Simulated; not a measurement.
# F6SZnCs2, r2SCAN: a self-consistent calculation at fixed positions

Program: an electronic-structure code (development build), plane waves with its own PAW datasets. The cell is a known structure type with other elements put in, at an estimated volume. It was generated, and needn't be a real material.

## Input

Lengths are in Å, energies in eV and positions fractional. Keys for the starting density, mixing and convergence are left out.

```yaml
crystal:
  lattice:
    - [0.0, 4.560891, 4.560891]
    - [4.560891, 0.0, 4.560891]
    - [4.560891, 4.560891, 0.0]
  atoms:
    - { symbol: F, position: [0.775, 0.225, 0.225] }
    - { symbol: F, position: [0.225, 0.775, 0.225] }
    - { symbol: F, position: [0.225, 0.775, 0.775] }
    - { symbol: F, position: [0.775, 0.225, 0.775] }
    - { symbol: F, position: [0.225, 0.225, 0.775] }
    - { symbol: F, position: [0.775, 0.775, 0.225] }
    - { symbol: S, position: [0.5, 0.5, 0.5] }
    - { symbol: Zn, position: [0.0, 0.0, 0.0] }
    - { symbol: Cs, position: [0.25, 0.25, 0.25] }
    - { symbol: Cs, position: [0.75, 0.75, 0.75] }
kpoints:
  mp_grid: { grid: [4, 4, 4], shift: [0.0, 0.0, 0.0] }
magnetization:
  spin_polarized: false
scf:
  occupations: { method: fermi_dirac, width: 0.0324 }
  lower_state_search: "off"
hamiltonian:
  pseudopotentials: { kind: paw }
  xc: r2scan
basis:
  ecutwfc: 500
```

## Result

- Free energy: -20463.7380 eV per cell, -2046.3738 eV per atom (its zero depends on the PAW datasets)
- Energy extrapolated to zero smearing: -20463.7257 eV per cell
- Valence electrons: 78
- k-points at the start of the run: 8
- Spin: not polarised

Electrons near each atom are the smooth valence density's integral over a sphere (radii in Å: F 0.96, S 1.32, Zn 1.40, Cs 1.40). The spheres may overlap, only waves up to 11 Å⁻¹ are summed, and the values aren't ionic charges.

| Atom | Electrons |
|---|---|
| F 1 | 6.63 |
| F 2 | 6.63 |
| F 3 | 6.63 |
| F 4 | 6.63 |
| F 5 | 6.63 |
| F 6 | 6.63 |
| S 7 | 4.48 |
| Zn 8 | 11.39 |
| Cs 9 | 6.68 |
| Cs 10 | 6.68 |

Long-wave Fourier components of the smooth valence density, as its integral over the cell times exp(-iG·r), in electrons:

| h k l | d, Å | Re | Im |
|---|---|---|---|
| 0 0 1 | 5.266 | 12.1 | 0.00 |
| 0 1 0 | 5.266 | 12.1 | 0.00 |
| 1 0 0 | 5.266 | 12.1 | 0.00 |
| 1 1 1 | 5.266 | 12.1 | 0.00 |
| 0 1 1 | 4.561 | 16.3 | 0.00 |
| 1 0 1 | 4.561 | 16.3 | 0.00 |
| 1 1 0 | 4.561 | 16.3 | 0.00 |
| 0 1 -1 | 3.225 | 7.77 | 0.00 |
| 1 0 -1 | 3.225 | 7.77 | 0.00 |
| 1 1 2 | 3.225 | 7.77 | 0.00 |
| 1 2 1 | 3.225 | 7.77 | 0.00 |
| 1 -1 0 | 3.225 | 7.77 | 0.00 |
| 2 1 1 | 3.225 | 7.77 | 0.00 |
| 0 1 2 | 2.750 | 4.46 | 0.00 |

This state isn't known to be the ground state.
